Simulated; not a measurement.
# Ga2N2Dy, a composed functional +U: a self-consistent calculation at fixed positions

Program: an electronic-structure code (development build), plane waves with its own PAW datasets. The cell is a known structure type with other elements put in, at an estimated volume. It was generated, and needn't be a real material.

## Input

Lengths are in Å, energies in eV and positions fractional. Keys for the starting density, mixing and convergence are left out.

```yaml
crystal:
  lattice:
    - [0.0, 3.802137, 0.0]
    - [3.802137, 0.0, 0.0]
    - [1.901068, 1.901068, -4.770042]
  atoms:
    - { symbol: Ga, position: [0.38, 0.38, 0.24] }
    - { symbol: Ga, position: [0.62, 0.62, 0.76] }
    - { symbol: "N", position: [0.75, 0.25, 0.5] }
    - { symbol: "N", position: [0.25, 0.75, 0.5] }
    - { symbol: Dy, position: [0.0, 0.0, 0.0] }
kpoints:
  mp_grid: { grid: [5, 5, 4], shift: [0.0, 0.0, 0.0] }
magnetization:
  spin_polarized: false
scf:
  occupations: { method: fermi_dirac }
hamiltonian:
  pseudopotentials: { kind: paw }
  xc: { exchange: { b88: 0.78, slater: 0.22 }, correlation: pbe }
  hubbard:
    projectors: all-electron-ortho-atomic
    sites: [{ species: Ga, l: d, u_eff: 8.31 }]
basis:
  ecutwfc: 420
```

## Result

- Free energy: -18854.7219 eV per cell, -3770.9444 eV per atom (its zero depends on the PAW datasets)
- Energy extrapolated to zero smearing: -18854.3471 eV per cell
- Valence electrons: 56
- k-points at the start of the run: 33
- Spin: not polarised

Electrons near each atom are the smooth valence density's integral over a sphere (radii in Å: Ga 1.40, N 1.02, Dy 1.40). The spheres may overlap, only waves up to 11 Å⁻¹ are summed, and the values aren't ionic charges.

| Atom | Electrons |
|---|---|
| Ga 1 | 12.36 |
| Ga 2 | 12.36 |
| N 3 | 4.58 |
| N 4 | 4.58 |
| Dy 5 | 18.01 |

Eigenvalues of the Hubbard occupation matrices (for one spin):

- Ga 1 3d: 1.00 1.00 1.00 1.00 1.00
- Ga 2 3d: 1.00 1.00 1.00 1.00 1.00

Long-wave Fourier components of the smooth valence density, as its integral over the cell times exp(-iG·r), in electrons:

| h k l | d, Å | Re | Im |
|---|---|---|---|
| 0 0 1 | 4.770 | 8.97 | 0.00 |
| 0 1 0 | 3.532 | -0.30 | 0.00 |
| 0 1 1 | 3.532 | -0.30 | 0.00 |
| 1 0 0 | 3.532 | -0.30 | 0.00 |
| 1 0 1 | 3.532 | -0.30 | 0.00 |
| 1 1 1 | 2.688 | 22.6 | 0.00 |
| 1 -1 0 | 2.688 | 22.6 | 0.00 |
| 0 1 2 | 2.439 | 20.8 | 0.00 |
| 1 0 2 | 2.439 | 20.8 | 0.00 |
| 0 1 -1 | 2.439 | 20.8 | 0.00 |
| 1 0 -1 | 2.439 | 20.8 | 0.00 |
| 0 0 2 | 2.385 | 0.34 | 0.00 |
| 1 1 0 | 2.342 | 16.5 | 0.00 |
| 1 1 2 | 2.342 | 16.5 | 0.00 |

This state isn't known to be the ground state.
